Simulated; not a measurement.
# Pd4Ga4, r2SCAN: a self-consistent calculation at fixed positions

Program: an electronic-structure code (development build), plane waves with its own PAW datasets. The cell is strained, with displaced atoms. It was generated, and needn't be a real material.

## Input

Lengths are in Å, energies in eV and positions fractional. Keys for the starting density, mixing and convergence are left out.

```yaml
crystal:
  lattice:
    - [4.788989, 0.002617, 0.053186]
    - [0.002617, 4.862895, 0.013061]
    - [0.053186, 0.013061, 4.708253]
  atoms:
    - { symbol: Pd, position: [0.379941, 0.395704, 0.356183] }
    - { symbol: Pd, position: [0.111838, 0.573295, 0.881786] }
    - { symbol: Pd, position: [0.885791, 0.089046, 0.631702] }
    - { symbol: Pd, position: [0.615057, 0.894143, 0.096288] }
    - { symbol: Ga, position: [0.075863, 0.123127, 0.086464] }
    - { symbol: Ga, position: [0.385318, 0.937103, 0.552935] }
    - { symbol: Ga, position: [0.546322, 0.411105, 0.919775] }
    - { symbol: Ga, position: [0.939083, 0.59151, 0.421457] }
kpoints:
  mp_grid: { grid: [4, 4, 4], shift: [0.5, 0.0, 0.5] }
magnetization:
  spin_polarized: false
scf:
  occupations: { method: fermi_dirac }
  lower_state_search: "off"
hamiltonian:
  pseudopotentials: { kind: paw }
  xc: r2scan
basis:
  ecutwfc: 500
```

## Result

- Free energy: -43107.1284 eV per cell, -5388.3911 eV per atom (its zero depends on the PAW datasets)
- Energy extrapolated to zero smearing: -43107.0930 eV per cell
- Valence electrons: 124
- k-points at the start of the run: 32
- Spin: not polarised

Electrons near each atom are the smooth valence density's integral over a sphere (radii in Å: Pd 1.40, Ga 1.40). The spheres may overlap, only waves up to 11 Å⁻¹ are summed, and the values aren't ionic charges.

| Atom | Electrons |
|---|---|
| Pd 1 | 17.86 |
| Pd 2 | 17.78 |
| Pd 3 | 17.68 |
| Pd 4 | 17.62 |
| Ga 5 | 12.61 |
| Ga 6 | 12.43 |
| Ga 7 | 12.79 |
| Ga 8 | 12.50 |

Long-wave Fourier components of the smooth valence density, as the integral over the cell of the density times exp(-iG·r), in electrons:

| h k l | d, Å | Re | Im |
|---|---|---|---|
| 0 1 0 | 4.863 | -1.35 | -4.50 |
| 1 0 0 | 4.788 | 1.75 | -5.22 |
| 0 0 1 | 4.707 | 2.93 | -1.11 |
| 1 1 0 | 3.413 | -4.57 | 13.7 |
| 1 -1 0 | 3.410 | 2.62 | 13.8 |
| 1 0 1 | 3.395 | -5.76 | 13.0 |
| 0 1 1 | 3.392 | -4.01 | 3.28 |
| 0 1 -1 | 3.373 | -3.57 | -0.10 |
| 1 0 -1 | 3.320 | -0.76 | -8.64 |
| 1 1 1 | 2.790 | -0.97 | 16.3 |
| 1 -1 1 | 2.778 | 5.52 | -5.70 |
| 1 -1 -1 | 2.746 | 6.59 | 22.3 |
| 1 1 -1 | 2.738 | 1.61 | -14.2 |
| 0 2 0 | 2.431 | 27.3 | -0.09 |

This state isn't known to be the ground state.
